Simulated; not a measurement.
# H4Fe4O8, PBE: a self-consistent calculation at fixed positions

Program: an electronic-structure code (development build), plane waves with its own PAW datasets. The cell is a slab in vacuum. It was generated, and needn't be a real material.

## Input

Lengths are in Å, energies in eV and positions fractional. Keys for the starting density, mixing and convergence are left out.

```yaml
crystal:
  lattice:
    - [3.092745, 0.0, 0.0]
    - [-0.095276, -3.729428, 0.0]
    - [0.0, 0.0, 24.052819]
  atoms:
    - { symbol: H, position: [0.239136, 0.902571, 0.125604] }
    - { symbol: H, position: [0.778081, 0.821495, 0.384601] }
    - { symbol: H, position: [0.294239, 0.475363, 0.131141] }
    - { symbol: H, position: [0.782729, 0.279998, 0.383806] }
    - { symbol: Fe, position: [0.803688, 0.666691, 0.222181] }
    - { symbol: Fe, position: [0.252458, 0.542286, 0.468117] }
    - { symbol: Fe, position: [0.766104, 0.243596, 0.037214] }
    - { symbol: Fe, position: [0.217755, 0.113158, 0.290833] }
    - { symbol: O, position: [0.732031, 0.736976, 0.018418] }
    - { symbol: O, position: [0.223212, 0.621876, 0.274589] }
    - { symbol: O, position: [0.750442, 0.139415, 0.231275] }
    - { symbol: O, position: [0.304601, 0.014897, 0.483977] }
    - { symbol: O, position: [0.254691, 0.677761, 0.166301] }
    - { symbol: O, position: [0.707208, 0.552804, 0.417835] }
    - { symbol: O, position: [0.244188, 0.229625, 0.085886] }
    - { symbol: O, position: [0.748337, 0.111595, 0.339733] }
kpoints:
  mp_grid: { grid: [6, 5, 1], shift: [0.5, 0.0, 0.0] }
magnetization:
  spin_polarized: false
scf:
  occupations: { method: fermi_dirac }
  lower_state_search: "off"
hamiltonian:
  pseudopotentials: { kind: paw }
  xc: pbe
basis:
  ecutwfc: 420
```

## Result

- Free energy: -22515.8760 eV per cell, -1407.2423 eV per atom (its zero depends on the PAW datasets)
- Energy extrapolated to zero smearing: -22515.6293 eV per cell
- Valence electrons: 116
- k-points at the start of the run: 15
- Spin: not polarised

Electrons near each atom are the smooth valence density's integral over a sphere (radii in Å: H 0.66, Fe 1.40, O 0.95). The spheres may overlap, only waves up to 11 Å⁻¹ are summed, and the values aren't ionic charges.

| Atom | Electrons |
|---|---|
| H 1 | 0.57 |
| H 2 | 0.57 |
| H 3 | 0.77 |
| H 4 | 0.70 |
| Fe 5 | 16.76 |
| Fe 6 | 16.13 |
| Fe 7 | 16.01 |
| Fe 8 | 16.52 |
| O 9 | 5.49 |
| O 10 | 5.73 |
| O 11 | 5.69 |
| O 12 | 5.52 |
| O 13 | 5.75 |
| O 14 | 5.69 |
| O 15 | 5.62 |
| O 16 | 5.71 |

Long-wave Fourier components of the smooth valence density, as its integral over the cell times exp(-iG·r), in electrons:

| h k l | d, Å | Re | Im |
|---|---|---|---|
| 0 0 1 | 24.053 | -1.98 | -69.9 |
| 0 0 2 | 12.026 | 0.70 | 1.67 |
| 0 0 3 | 8.018 | 1.77 | -2.34 |
| 0 0 4 | 6.013 | 41.4 | -4.07 |
| 0 0 5 | 4.811 | -4.68 | -44.1 |
| 0 0 6 | 4.009 | 0.69 | 1.08 |
| 0 1 0 | 3.729 | -6.45 | -4.16 |
| 0 1 1 | 3.685 | 5.81 | -8.45 |
| 0 1 -1 | 3.685 | 5.39 | -8.14 |
| 0 1 2 | 3.562 | -9.21 | -6.42 |
| 0 1 -2 | 3.562 | -12.0 | -10.5 |
| 0 0 7 | 3.436 | -2.20 | -24.4 |
| 0 1 3 | 3.381 | 6.88 | -12.5 |
| 0 1 -3 | 3.381 | 28.4 | -31.5 |

This state isn't known to be the ground state.
